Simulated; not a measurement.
# Se8Rb2Nd4Cu2, a composed functional: a self-consistent calculation at fixed positions

Program: an electronic-structure code (development build), plane waves with its own PAW datasets. The cell is a known structure type with other elements put in, then strained and with its atoms displaced. It was generated, and needn't be a real material.

## Input

Lengths are in Å, energies in eV and positions fractional. Keys for the starting density, mixing and convergence are left out.

```yaml
crystal:
  lattice:
    - [4.193598, 0.009312, 0.058837]
    - [2.080861, -7.019047, 0.074373]
    - [-0.20156, 0.089974, -14.172938]
  atoms:
    - { symbol: Se, position: [0.013133, 0.990036, 0.000316] }
    - { symbol: Se, position: [0.997158, 0.994077, 0.502025] }
    - { symbol: Rb, position: [0.100542, 0.783912, 0.749322] }
    - { symbol: Rb, position: [0.893835, 0.206637, 0.25283] }
    - { symbol: Nd, position: [0.386723, 0.267109, 0.940208] }
    - { symbol: Nd, position: [0.650186, 0.745215, 0.436901] }
    - { symbol: Nd, position: [0.630105, 0.741431, 0.058044] }
    - { symbol: Nd, position: [0.364345, 0.265726, 0.562971] }
    - { symbol: Se, position: [0.247776, 0.466752, 0.385027] }
    - { symbol: Se, position: [0.733427, 0.515397, 0.887869] }
    - { symbol: Se, position: [0.753408, 0.522573, 0.611715] }
    - { symbol: Se, position: [0.248889, 0.482581, 0.112867] }
    - { symbol: Se, position: [0.419396, 0.154689, 0.746899] }
    - { symbol: Se, position: [0.57593, 0.85094, 0.250355] }
    - { symbol: Cu, position: [0.851045, 0.326766, 0.750694] }
    - { symbol: Cu, position: [0.139899, 0.65991, 0.250739] }
kpoints:
  mp_grid: { grid: [5, 3, 2], shift: [0.0, 0.0, 0.5] }
magnetization:
  spin_polarized: false
scf:
  occupations: { method: fermi_dirac }
  lower_state_search: standard
hamiltonian:
  pseudopotentials: { kind: paw }
  xc: { exchange: r2scan, correlation: pbesol }
basis:
  ecutwfc: 500
```

## Result

- Free energy: -93153.7217 eV per cell, -5822.1076 eV per atom (its zero depends on the PAW datasets)
- Energy extrapolated to zero smearing: -93153.0202 eV per cell
- Valence electrons: 240
- k-points at the start of the run: 15
- Spin: not polarised

Electrons near each atom are the smooth valence density's integral over a sphere (radii in Å: Se 1.40, Rb 1.40, Nd 1.40, Cu 1.40). The spheres may overlap, only waves up to 11 Å⁻¹ are summed, and the values aren't ionic charges.

| Atom | Electrons |
|---|---|
| Se 1 | 15.22 |
| Se 2 | 15.24 |
| Rb 3 | 7.48 |
| Rb 4 | 7.49 |
| Nd 5 | 11.50 |
| Nd 6 | 11.50 |
| Nd 7 | 11.50 |
| Nd 8 | 11.51 |
| Se 9 | 15.25 |
| Se 10 | 15.31 |
| Se 11 | 15.27 |
| Se 12 | 15.28 |
| Se 13 | 15.33 |
| Se 14 | 15.30 |
| Cu 15 | 18.74 |
| Cu 16 | 18.74 |

Long-wave Fourier components of the smooth valence density, as its integral over the cell times exp(-iG·r), in electrons:

| h k l | d, Å | Re | Im |
|---|---|---|---|
| 0 0 1 | 14.168 | -0.18 | -0.02 |
| 0 0 2 | 7.084 | -8.04 | -0.16 |
| 0 1 0 | 7.023 | -29.7 | -0.53 |
| 0 1 -1 | 6.325 | -52.9 | 0.93 |
| 0 1 1 | 6.261 | 51.0 | 1.37 |
| 0 1 -2 | 5.020 | 14.1 | 3.02 |
| 0 1 2 | 4.956 | 16.1 | 1.85 |
| 0 0 3 | 4.723 | 3.12 | 1.14 |
| 1 0 0 | 4.022 | 7.73 | 0.68 |
| 1 1 0 | 4.012 | -6.64 | 3.49 |
| 0 1 -3 | 3.942 | 12.6 | 1.43 |
| 0 1 3 | 3.896 | -12.5 | -1.90 |
| 1 0 -1 | 3.894 | 27.3 | 0.56 |
| 1 1 -1 | 3.892 | -30.5 | -5.31 |

This state isn't known to be the ground state.
